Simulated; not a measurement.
# Mg2Be4N4, PBE: a self-consistent calculation at fixed positions

Program: an electronic-structure code (development build), plane waves with its own PAW datasets. The cell is a crystal's, with a point defect. It was generated, and needn't be a real material.

## Input

Lengths are in Å, energies in eV and positions fractional. Keys for the starting density, mixing and convergence are left out.

```yaml
crystal:
  lattice:
    - [4.547622, 2.541797, 0.030123]
    - [-1.471674, 2.46524, -0.042422]
    - [1.600423, 2.455238, 5.210849]
  atoms:
    - { symbol: Mg, position: [0.998458, 0.011427, 0.010273] }
    - { symbol: Be, position: [0.473141, 0.483228, 0.017542] }
    - { symbol: "N", position: [0.041961, 0.419945, 0.252065] }
    - { symbol: "N", position: [0.516224, 0.861768, 0.285056] }
    - { symbol: "N", position: [0.462861, 0.166389, 0.712684] }
    - { symbol: "N", position: [0.013739, 0.681546, 0.701293] }
    - { symbol: Be, position: [0.383528, 0.662041, 0.592077] }
    - { symbol: Be, position: [0.865071, 0.186588, 0.620524] }
    - { symbol: Mg, position: [0.151524, 0.802067, 0.380584] }
    - { symbol: Be, position: [0.649005, 0.266874, 0.381665] }
kpoints:
  mp_grid: { grid: [4, 6, 4], shift: [0.5, 0.5, 0.5] }
magnetization:
  spin_polarized: false
scf:
  occupations: { method: fermi_dirac }
  lower_state_search: "off"
hamiltonian:
  pseudopotentials: { kind: paw }
  xc: pbe
basis:
  ecutwfc: 420
```

## Result

- Free energy: -5756.5467 eV per cell, -575.6547 eV per atom (its zero depends on the PAW datasets)
- Energy extrapolated to zero smearing: -5756.5467 eV per cell
- Valence electrons: 48
- k-points at the start of the run: 48
- Spin: not polarised

Electrons near each atom are the smooth valence density's integral over a sphere (radii in Å: Mg 1.40, Be 1.31, N 1.02). The spheres may overlap, only waves up to 11 Å⁻¹ are summed, and the values aren't ionic charges.

| Atom | Electrons |
|---|---|
| Mg 1 | 9.65 |
| Be 2 | 1.63 |
| N 3 | 5.21 |
| N 4 | 5.21 |
| N 5 | 5.05 |
| N 6 | 5.18 |
| Be 7 | 4.35 |
| Be 8 | 3.15 |
| Mg 9 | 12.54 |
| Be 10 | 3.63 |

Long-wave Fourier components of the smooth valence density, as the integral over the cell of the density times exp(-iG·r), in electrons:

| h k l | d, Å | Re | Im |
|---|---|---|---|
| 0 0 1 | 5.215 | -3.04 | -6.11 |
| 1 0 1 | 4.679 | 1.41 | 1.35 |
| 1 0 0 | 4.639 | 11.5 | -8.07 |
| 1 0 2 | 2.906 | 11.4 | 2.13 |
| 1 0 -1 | 2.877 | 7.63 | 7.07 |
| 0 1 0 | 2.787 | 8.12 | 6.72 |
| 0 1 1 | 2.746 | 9.54 | -6.64 |
| 0 0 2 | 2.608 | -3.80 | 3.53 |
| 2 0 1 | 2.604 | -1.82 | 5.57 |
| 1 -1 0 | 2.543 | -3.87 | -5.32 |
| 1 1 1 | 2.483 | -3.26 | -4.98 |
| 2 0 2 | 2.340 | 4.40 | -3.40 |
| 2 0 0 | 2.319 | 14.4 | -6.67 |
| 1 -1 1 | 2.314 | 15.3 | 8.39 |

This state isn't known to be the ground state.
